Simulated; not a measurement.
# SnNi2Cl6, r2SCAN: a self-consistent calculation at fixed positions

Program: an electronic-structure code (development build), plane waves with its own PAW datasets. The cell is a known structure type with other elements put in, at an estimated volume. It was generated, and needn't be a real material.

## Input

Lengths are in Å, energies in eV and positions fractional. Keys for the starting density, mixing and convergence are left out.

```yaml
crystal:
  lattice:
    - [0.0, 4.78102517, 4.78102517]
    - [4.78102517, 0.0, 4.78102517]
    - [4.78102517, 4.78102517, 0.0]
  atoms:
    - { symbol: Sn, position: [0.0, 0.0, 0.0] }
    - { symbol: Ni, position: [0.25, 0.25, 0.25] }
    - { symbol: Ni, position: [0.75, 0.75, 0.75] }
    - { symbol: Cl, position: [0.76, 0.24, 0.24] }
    - { symbol: Cl, position: [0.24, 0.76, 0.24] }
    - { symbol: Cl, position: [0.24, 0.76, 0.76] }
    - { symbol: Cl, position: [0.76, 0.24, 0.76] }
    - { symbol: Cl, position: [0.24, 0.24, 0.76] }
    - { symbol: Cl, position: [0.76, 0.76, 0.24] }
kpoints:
  mp_grid: { grid: [3, 3, 3], shift: [0.0, 0.0, 0.0] }
magnetization:
  spin_polarized: false
scf:
  occupations: { method: fermi_dirac, width: 0.1177 }
  lower_state_search: "off"
hamiltonian:
  pseudopotentials: { kind: paw }
  xc: r2scan
basis:
  ecutwfc: 500
```

## Result

- Free energy: -24230.6213 eV per cell, -2692.2913 eV per atom (its zero depends on the PAW datasets)
- Energy extrapolated to zero smearing: -24230.2500 eV per cell
- Valence electrons: 92
- k-points at the start of the run: 4
- Spin: not polarised

Electrons near each atom are the smooth valence density's integral over a sphere (radii in Å: Sn 1.40, Ni 1.38, Cl 1.28). The spheres may overlap, only waves up to 11 Å⁻¹ are summed, and the values aren't ionic charges.

| Atom | Electrons |
|---|---|
| Sn 1 | 12.80 |
| Ni 2 | 16.65 |
| Ni 3 | 16.65 |
| Cl 4 | 6.29 |
| Cl 5 | 6.29 |
| Cl 6 | 6.29 |
| Cl 7 | 6.29 |
| Cl 8 | 6.29 |
| Cl 9 | 6.29 |

Long-wave Fourier components of the smooth valence density, as its integral over the cell times exp(-iG·r), in electrons:

| h k l | d, Å | Re | Im |
|---|---|---|---|
| 0 0 1 | 5.521 | 13.6 | 0.00 |
| 0 1 0 | 5.521 | 13.6 | 0.00 |
| 1 0 0 | 5.521 | 13.6 | 0.00 |
| 1 1 1 | 5.521 | 13.6 | 0.00 |
| 0 1 1 | 4.781 | -9.92 | 0.00 |
| 1 0 1 | 4.781 | -9.92 | 0.00 |
| 1 1 0 | 4.781 | -9.92 | 0.00 |
| 0 1 -1 | 3.381 | 29.1 | 0.00 |
| 1 0 -1 | 3.381 | 29.1 | 0.00 |
| 1 1 2 | 3.381 | 29.1 | 0.00 |
| 1 2 1 | 3.381 | 29.1 | 0.00 |
| 1 -1 0 | 3.381 | 29.1 | 0.00 |
| 2 1 1 | 3.381 | 29.1 | 0.00 |
| 0 1 2 | 2.883 | 7.38 | 0.00 |

This state isn't known to be the ground state.
